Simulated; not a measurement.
# Rh8B4, PBE: a self-consistent calculation at fixed positions

Program: an electronic-structure code (development build), plane waves with its own PAW datasets. The cell is strained, with displaced atoms. It was generated, and needn't be a real material.

## Input

Lengths are in Å, energies in eV and positions fractional. Keys for the starting density, mixing and convergence are left out.

```yaml
crystal:
  lattice:
    - [5.502158, 0.037394, -0.054442]
    - [0.027459, 3.929839, 0.042201]
    - [-0.074732, 0.078888, 7.491305]
  atoms:
    - { symbol: Rh, position: [0.119608, 0.267889, 0.579183] }
    - { symbol: Rh, position: [0.369153, 0.734902, 0.081625] }
    - { symbol: Rh, position: [0.648764, 0.283484, 0.926744] }
    - { symbol: Rh, position: [0.85256, 0.72473, 0.443652] }
    - { symbol: Rh, position: [0.011916, 0.254836, 0.198673] }
    - { symbol: Rh, position: [0.478224, 0.746767, 0.693194] }
    - { symbol: Rh, position: [0.545939, 0.261045, 0.304738] }
    - { symbol: Rh, position: [0.989357, 0.793357, 0.801101] }
    - { symbol: B, position: [0.729212, 0.281429, 0.58962] }
    - { symbol: B, position: [0.773698, 0.723214, 0.115527] }
    - { symbol: B, position: [0.218209, 0.205483, 0.91368] }
    - { symbol: B, position: [0.287754, 0.759569, 0.390566] }
kpoints:
  mp_grid: { grid: [3, 5, 3], shift: [0.5, 0.0, 0.0] }
magnetization:
  spin_polarized: false
scf:
  occupations: { method: fermi_dirac }
  lower_state_search: "off"
hamiltonian:
  pseudopotentials: { kind: paw }
  xc: pbe
basis:
  ecutwfc: 420
```

## Result

- Free energy: -51844.7250 eV per cell, -4320.3938 eV per atom (its zero depends on the PAW datasets)
- Energy extrapolated to zero smearing: -51844.5302 eV per cell
- Valence electrons: 148
- k-points at the start of the run: 23
- Spin: not polarised

Electrons near each atom are the smooth valence density's integral over a sphere (radii in Å: Rh 1.40, B 1.15). The spheres may overlap, only waves up to 11 Å⁻¹ are summed, and the values aren't ionic charges.

| Atom | Electrons |
|---|---|
| Rh 1 | 16.31 |
| Rh 2 | 16.28 |
| Rh 3 | 16.18 |
| Rh 4 | 16.38 |
| Rh 5 | 16.11 |
| Rh 6 | 16.07 |
| Rh 7 | 16.17 |
| Rh 8 | 16.15 |
| B 9 | 2.64 |
| B 10 | 2.49 |
| B 11 | 2.46 |
| B 12 | 2.37 |

Long-wave Fourier components of the smooth valence density, as its integral over the cell times exp(-iG·r), in electrons:

| h k l | d, Å | Re | Im |
|---|---|---|---|
| 0 0 1 | 7.489 | -1.66 | 0.61 |
| 1 0 0 | 5.501 | 1.44 | 4.90 |
| 1 0 -1 | 4.476 | -14.9 | -4.73 |
| 1 0 1 | 4.391 | -10.7 | 0.69 |
| 0 1 0 | 3.929 | -5.53 | -0.24 |
| 0 0 2 | 3.744 | -6.57 | -3.46 |
| 0 1 1 | 3.510 | -18.8 | 2.55 |
| 0 1 -1 | 3.449 | 21.4 | -4.64 |
| 1 1 0 | 3.219 | 7.67 | -6.30 |
| 1 -1 0 | 3.176 | 0.07 | 0.95 |
| 1 0 -2 | 3.125 | 25.3 | 3.43 |
| 1 0 2 | 3.067 | -24.2 | 1.49 |
| 1 1 1 | 2.963 | 25.6 | 0.74 |
| 1 -1 -1 | 2.955 | -19.1 | -5.46 |

This state isn't known to be the ground state.
